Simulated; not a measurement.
# Cr2Fe2S4, a composed functional: a self-consistent calculation at fixed positions

Program: an electronic-structure code (development build), plane waves with its own PAW datasets. The cell is a known structure type with other elements put in, at an estimated volume. It was generated, and needn't be a real material.

## Input

Lengths are in Å, energies in eV and positions fractional. Keys for the starting density, mixing and convergence are left out.

```yaml
crystal:
  lattice:
    - [4.15551238, 0.0, 0.0]
    - [0.0, 8.12110583, 0.0]
    - [-0.03116821, 0.0, 4.15266843]
  atoms:
    - { symbol: Cr, position: [0.75, 0.1976, 0.75] }
    - { symbol: Cr, position: [0.25, 0.8024, 0.25] }
    - { symbol: Fe, position: [0.75, 0.5938, 0.75] }
    - { symbol: Fe, position: [0.25, 0.4062, 0.25] }
    - { symbol: S, position: [0.75, 0.849, 0.75] }
    - { symbol: S, position: [0.25, 0.151, 0.25] }
    - { symbol: S, position: [0.75, 0.5, 0.25] }
    - { symbol: S, position: [0.25, 0.5, 0.75] }
kpoints:
  mp_grid: { grid: [4, 3, 4], shift: [0.0, 0.5, 0.0] }
magnetization:
  spin_polarized: false
scf:
  occupations: { method: fermi_dirac, width: 0.1196 }
  lower_state_search: "off"
hamiltonian:
  pseudopotentials: { kind: paw }
  xc: { exchange: r2scan, correlation: pbesol }
basis:
  ecutwfc: 500
```

## Result

- Free energy: -19380.5516 eV per cell, -2422.5689 eV per atom (its zero depends on the PAW datasets)
- Energy extrapolated to zero smearing: -19380.1901 eV per cell
- Valence electrons: 84
- k-points at the start of the run: 20
- Spin: not polarised

Electrons near each atom are the smooth valence density's integral over a sphere (radii in Å: Cr 1.40, Fe 1.40, S 1.32). The spheres may overlap, only waves up to 11 Å⁻¹ are summed, and the values aren't ionic charges.

| Atom | Electrons |
|---|---|
| Cr 1 | 12.56 |
| Cr 2 | 12.56 |
| Fe 3 | 16.58 |
| Fe 4 | 16.58 |
| S 5 | 5.41 |
| S 6 | 5.41 |
| S 7 | 5.77 |
| S 8 | 5.77 |

Long-wave Fourier components of the smooth valence density, as its integral over the cell times exp(-iG·r), in electrons:

| h k l | d, Å | Re | Im |
|---|---|---|---|
| 0 1 0 | 8.121 | -21.2 | 0.00 |
| 0 2 0 | 4.061 | -1.97 | 0.00 |
| 1 1 0 | 3.699 | -0.08 | 0.00 |
| 1 -1 0 | 3.699 | 0.08 | 0.00 |
| 0 1 1 | 3.697 | -0.08 | 0.00 |
| 0 1 -1 | 3.697 | 0.08 | 0.00 |
| 1 0 -1 | 2.948 | 41.0 | 0.00 |
| 1 0 1 | 2.926 | -40.8 | 0.00 |
| 1 2 0 | 2.904 | 27.3 | 0.00 |
| 1 -2 0 | 2.904 | -27.3 | 0.00 |
| 0 2 1 | 2.903 | 27.3 | 0.00 |
| 0 2 -1 | 2.903 | -27.3 | 0.00 |
| 1 1 -1 | 2.771 | -5.39 | 0.00 |
| 1 -1 -1 | 2.771 | -5.39 | 0.00 |

This state isn't known to be the ground state.
